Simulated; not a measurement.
# Rb2Ir2S2, a composed functional: a self-consistent calculation at fixed positions

Program: an electronic-structure code (development build), plane waves with its own PAW datasets. The cell is a known structure type with other elements put in, at an estimated volume. It was generated, and needn't be a real material.

## Input

Lengths are in Å, energies in eV and positions fractional. Keys for the starting density, mixing and convergence are left out.

```yaml
crystal:
  lattice:
    - [3.22078128, 3.93877459, 0.0]
    - [3.22078128, -3.93877459, 0.0]
    - [0.0, 0.0, -6.39984166]
  atoms:
    - { symbol: Rb, position: [0.3753, 0.6247, 0.75] }
    - { symbol: Rb, position: [0.6247, 0.3753, 0.25] }
    - { symbol: Ir, position: [0.0, 0.0, 0.0] }
    - { symbol: Ir, position: [0.0, 0.0, 0.5] }
    - { symbol: S, position: [0.8, 0.2, 0.75] }
    - { symbol: S, position: [0.2, 0.8, 0.25] }
kpoints:
  mp_grid: { grid: [4, 4, 3], shift: [0.5, 0.5, 0.0] }
magnetization:
  spin_polarized: false
scf:
  occupations: { method: gaussian, width: 0.0103 }
  lower_state_search: "off"
hamiltonian:
  pseudopotentials: { kind: paw }
  xc: { exchange: r2scan, correlation: pbe }
basis:
  ecutwfc: 500
```

## Result

- Free energy: -32261.0933 eV per cell, -5376.8489 eV per atom (its zero depends on the PAW datasets)
- Energy extrapolated to zero smearing: -32261.0933 eV per cell
- Valence electrons: 64
- k-points at the start of the run: 12
- Spin: not polarised

Electrons near each atom are the smooth valence density's integral over a sphere (radii in Å: Rb 1.40, Ir 1.40, S 1.32). The spheres may overlap, only waves up to 11 Å⁻¹ are summed, and the values aren't ionic charges.

| Atom | Electrons |
|---|---|
| Rb 1 | 7.50 |
| Rb 2 | 7.50 |
| Ir 3 | 15.95 |
| Ir 4 | 15.95 |
| S 5 | 5.59 |
| S 6 | 5.59 |

Long-wave Fourier components of the smooth valence density, as its integral over the cell times exp(-iG·r), in electrons:

| h k l | d, Å | Re | Im |
|---|---|---|---|
| 0 1 0 | 4.987 | 21.3 | 0.00 |
| 1 0 0 | 4.987 | 21.3 | 0.00 |
| 1 -1 0 | 3.939 | 18.6 | 0.00 |
| 0 1 1 | 3.933 | -0.79 | 0.00 |
| 0 1 -1 | 3.933 | 0.79 | 0.00 |
| 1 0 1 | 3.933 | 0.79 | 0.00 |
| 1 0 -1 | 3.933 | -0.79 | 0.00 |
| 1 -1 1 | 3.354 | -13.0 | 0.00 |
| 1 -1 -1 | 3.354 | 13.0 | 0.00 |
| 1 1 0 | 3.221 | 35.8 | 0.00 |
| 0 0 2 | 3.200 | 6.52 | 0.00 |
| 0 1 2 | 2.693 | 21.7 | 0.00 |
| 0 1 -2 | 2.693 | 21.7 | 0.00 |
| 1 0 2 | 2.693 | 21.7 | 0.00 |

This state isn't known to be the ground state.
